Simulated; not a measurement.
# Ba2CuWO6, r2SCAN: a self-consistent calculation at fixed positions

Program: an electronic-structure code (development build), plane waves with its own PAW datasets. The cell is strained, with displaced atoms. It was generated, and needn't be a real material.

## Input

Lengths are in Å, energies in eV and positions fractional. Keys for the starting density, mixing and convergence are left out.

```yaml
crystal:
  lattice:
    - [-0.09966, 5.510637, -0.116169]
    - [5.633523, -0.09966, -0.019212]
    - [2.781841, 2.795642, -4.509133]
  atoms:
    - { symbol: Ba, position: [0.76746, 0.327187, 0.459421] }
    - { symbol: Ba, position: [0.220722, 0.762021, 0.491171] }
    - { symbol: Cu, position: [0.02394, 0.030988, 0.977395] }
    - { symbol: W, position: [0.466251, 0.500375, 0.030772] }
    - { symbol: O, position: [0.264877, 0.239671, 0.976442] }
    - { symbol: O, position: [0.261272, 0.759382, 0.981219] }
    - { symbol: O, position: [0.773256, 0.698965, 0.004285] }
    - { symbol: O, position: [0.732011, 0.255177, 0.996522] }
    - { symbol: O, position: [0.250915, 0.242786, 0.484814] }
    - { symbol: O, position: [0.717554, 0.7107, 0.598337] }
kpoints:
  mp_grid: { grid: [4, 4, 4], shift: [0.0, 0.0, 0.5] }
magnetization:
  spin_polarized: false
scf:
  occupations: { method: fermi_dirac }
  lower_state_search: "off"
hamiltonian:
  pseudopotentials: { kind: paw }
  xc: r2scan
basis:
  ecutwfc: 500
```

## Result

- Free energy: -32375.9423 eV per cell, -3237.5942 eV per atom (its zero depends on the PAW datasets)
- Energy extrapolated to zero smearing: -32375.8905 eV per cell
- Valence electrons: 89
- k-points at the start of the run: 32
- Spin: not polarised

Electrons near each atom are the smooth valence density's integral over a sphere (radii in Å: Ba 1.40, Cu 1.40, W 1.40, O 0.95). The spheres may overlap, only waves up to 11 Å⁻¹ are summed, and the values aren't ionic charges.

| Atom | Electrons |
|---|---|
| Ba 1 | 7.43 |
| Ba 2 | 7.40 |
| Cu 3 | 19.07 |
| W 4 | 13.18 |
| O 5 | 5.78 |
| O 6 | 5.77 |
| O 7 | 5.76 |
| O 8 | 5.68 |
| O 9 | 5.71 |
| O 10 | 5.76 |

Long-wave Fourier components of the smooth valence density, as its integral over the cell times exp(-iG·r), in electrons:

| h k l | d, Å | Re | Im |
|---|---|---|---|
| 0 1 1 | 4.772 | 4.42 | 1.02 |
| 1 0 1 | 4.768 | 3.99 | -0.08 |
| 0 1 0 | 4.738 | 1.50 | -3.02 |
| 1 0 0 | 4.593 | 6.54 | -4.57 |
| 0 0 1 | 4.439 | 26.1 | 2.65 |
| 1 -1 0 | 4.009 | 24.8 | -4.95 |
| 1 1 1 | 3.867 | 25.0 | -3.27 |
| 1 -1 1 | 3.012 | 18.8 | 5.12 |
| 1 1 2 | 2.967 | 20.4 | -0.23 |
| 1 -1 -1 | 2.939 | 18.3 | -2.59 |
| 1 1 0 | 2.867 | 17.2 | -7.77 |
| 0 2 1 | 2.815 | 17.7 | -10.3 |
| 2 0 1 | 2.752 | 17.3 | 0.55 |
| 1 0 2 | 2.653 | 13.2 | 0.83 |

This state isn't known to be the ground state.
